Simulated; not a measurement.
# Ba2Ag4, PBEsol: a self-consistent calculation at fixed positions

Program: an electronic-structure code (development build), plane waves with its own PAW datasets. The cell matches entry 2009180 of the Crystallography Open Database, at 1.031 times its volume per atom.

## Input

Lengths are in Å, energies in eV and positions fractional. Keys for the starting density, mixing and convergence are left out.

```yaml
crystal:
  lattice:
    - [-2.500552, 4.061964, 4.260701]
    - [5.001104, 0.0, 0.0]
    - [2.500552, 4.061964, -4.260701]
  atoms:
    - { symbol: Ba, position: [0.78875, 0.53875, 0.71125] }
    - { symbol: Ba, position: [0.21125, 0.46125, 0.28875] }
    - { symbol: Ag, position: [0.61225, 0.16449, 0.28327] }
    - { symbol: Ag, position: [0.21673, 0.16449, 0.88775] }
    - { symbol: Ag, position: [0.38775, 0.83551, 0.71673] }
    - { symbol: Ag, position: [0.78327, 0.83551, 0.11225] }
kpoints:
  mp_grid: { grid: [3, 4, 3], shift: [0.5, 0.0, 0.5] }
magnetization:
  spin_polarized: false
scf:
  occupations: { method: gaussian, width: 0.1819 }
  lower_state_search: "off"
hamiltonian:
  pseudopotentials: { kind: paw }
  xc: pbesol
basis:
  ecutwfc: 420
```

## Result

- Free energy: -41815.6083 eV per cell, -6969.2681 eV per atom (its zero depends on the PAW datasets)
- Energy extrapolated to zero smearing: -41815.5835 eV per cell
- Valence electrons: 96
- k-points at the start of the run: 14
- Spin: not polarised

Electrons near each atom are the smooth valence density's integral over a sphere (radii in Å: Ba 1.40, Ag 1.40). The spheres may overlap, only waves up to 11 Å⁻¹ are summed, and the values aren't ionic charges.

| Atom | Electrons |
|---|---|
| Ba 1 | 7.34 |
| Ba 2 | 7.34 |
| Ag 3 | 18.01 |
| Ag 4 | 18.01 |
| Ag 5 | 18.01 |
| Ag 6 | 18.01 |

Long-wave Fourier components of the smooth valence density, as the integral over the cell of the density times exp(-iG·r), in electrons:

| h k l | d, Å | Re | Im |
|---|---|---|---|
| 0 0 1 | 5.880 | 15.3 | 0.00 |
| 1 0 0 | 5.880 | -15.3 | 0.00 |
| 0 1 0 | 4.313 | 20.7 | 0.00 |
| 1 -1 -1 | 4.313 | 20.8 | 0.00 |
| 1 0 -1 | 4.261 | -19.5 | 0.00 |
| 1 0 1 | 4.062 | 37.2 | 0.00 |
| 0 1 -1 | 3.012 | 17.5 | 0.00 |
| 1 1 0 | 3.012 | -17.5 | 0.00 |
| 1 -1 -2 | 3.012 | 17.5 | 0.00 |
| 2 -1 -1 | 3.012 | -17.5 | 0.00 |
| 0 1 2 | 2.957 | 26.7 | 0.00 |
| 1 1 1 | 2.957 | 26.7 | 0.00 |
| 1 -1 1 | 2.957 | 26.7 | 0.00 |
| 2 -1 0 | 2.957 | 26.7 | 0.00 |

This state isn't known to be the ground state.
